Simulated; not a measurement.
# Mn2Al2F10, r2SCAN: a self-consistent calculation at fixed positions

Program: an electronic-structure code (development build), plane waves with its own PAW datasets. The cell is strained, with displaced atoms. It was generated, and needn't be a real material.

## Input

Lengths are in Å, energies in eV and positions fractional. Keys for the starting density, mixing and convergence are left out.

```yaml
crystal:
  lattice:
    - [3.560346, -0.010239, 0.126506]
    - [1.79425, -4.72531, 0.122207]
    - [-0.336659, 0.114114, -9.421241]
  atoms:
    - { symbol: Mn, position: [0.526805, 0.987608, 0.004579] }
    - { symbol: Mn, position: [0.510348, 0.007323, 0.486425] }
    - { symbol: Al, position: [0.210641, 0.583608, 0.743458] }
    - { symbol: Al, position: [0.780115, 0.424313, 0.249445] }
    - { symbol: F, position: [0.382742, 0.330347, 0.861704] }
    - { symbol: F, position: [0.693298, 0.654979, 0.36354] }
    - { symbol: F, position: [0.651966, 0.656765, 0.12584] }
    - { symbol: F, position: [0.363871, 0.310488, 0.640003] }
    - { symbol: F, position: [0.057016, 0.88802, 0.885663] }
    - { symbol: F, position: [0.948615, 0.153352, 0.384494] }
    - { symbol: F, position: [0.914599, 0.140461, 0.109282] }
    - { symbol: F, position: [0.037425, 0.868, 0.625263] }
    - { symbol: F, position: [0.711526, 0.637361, 0.744246] }
    - { symbol: F, position: [0.289847, 0.412481, 0.265156] }
kpoints:
  mp_grid: { grid: [5, 4, 2], shift: [0.0, 0.5, 0.0] }
magnetization:
  spin_polarized: false
scf:
  occupations: { method: cold, width: 0.0678 }
  lower_state_search: "off"
hamiltonian:
  pseudopotentials: { kind: paw }
  xc: r2scan
basis:
  ecutwfc: 500
```

## Result

- Free energy: -16994.1961 eV per cell, -1213.8712 eV per atom (its zero depends on the PAW datasets)
- Energy extrapolated to zero smearing: -16994.1918 eV per cell
- Valence electrons: 106
- k-points at the start of the run: 20
- Spin: not polarised

Electrons near each atom are the smooth valence density's integral over a sphere (radii in Å: Mn 1.40, Al 1.40, F 0.96). The spheres may overlap, only waves up to 11 Å⁻¹ are summed, and the values aren't ionic charges.

| Atom | Electrons |
|---|---|
| Mn 1 | 14.24 |
| Mn 2 | 14.20 |
| Al 3 | 6.12 |
| Al 4 | 6.85 |
| F 5 | 6.84 |
| F 6 | 6.93 |
| F 7 | 6.88 |
| F 8 | 6.88 |
| F 9 | 6.76 |
| F 10 | 6.80 |
| F 11 | 6.79 |
| F 12 | 6.80 |
| F 13 | 6.88 |
| F 14 | 6.88 |

Long-wave Fourier components of the smooth valence density, as the integral over the cell of the density times exp(-iG·r), in electrons:

| h k l | d, Å | Re | Im |
|---|---|---|---|
| 0 0 1 | 9.401 | -0.05 | -0.59 |
| 0 1 0 | 4.719 | 17.2 | -0.30 |
| 0 0 2 | 4.701 | 8.98 | 2.05 |
| 0 1 -1 | 4.259 | 6.15 | -0.25 |
| 0 1 1 | 4.177 | -3.91 | 4.11 |
| 0 1 -2 | 3.372 | 32.6 | -0.98 |
| 1 1 0 | 3.331 | -15.6 | 3.50 |
| 1 0 0 | 3.321 | -16.1 | 5.89 |
| 0 1 2 | 3.291 | 35.7 | -0.88 |
| 1 1 -1 | 3.216 | 16.5 | -1.63 |
| 1 0 -1 | 3.190 | -10.1 | 2.00 |
| 0 0 3 | 3.134 | 4.83 | -6.06 |
| 1 0 1 | 3.076 | 7.45 | 1.60 |
| 1 1 1 | 3.068 | -9.71 | 0.27 |

This state isn't known to be the ground state. Spin polarisation was switched off, and a magnetic state may lie much lower.
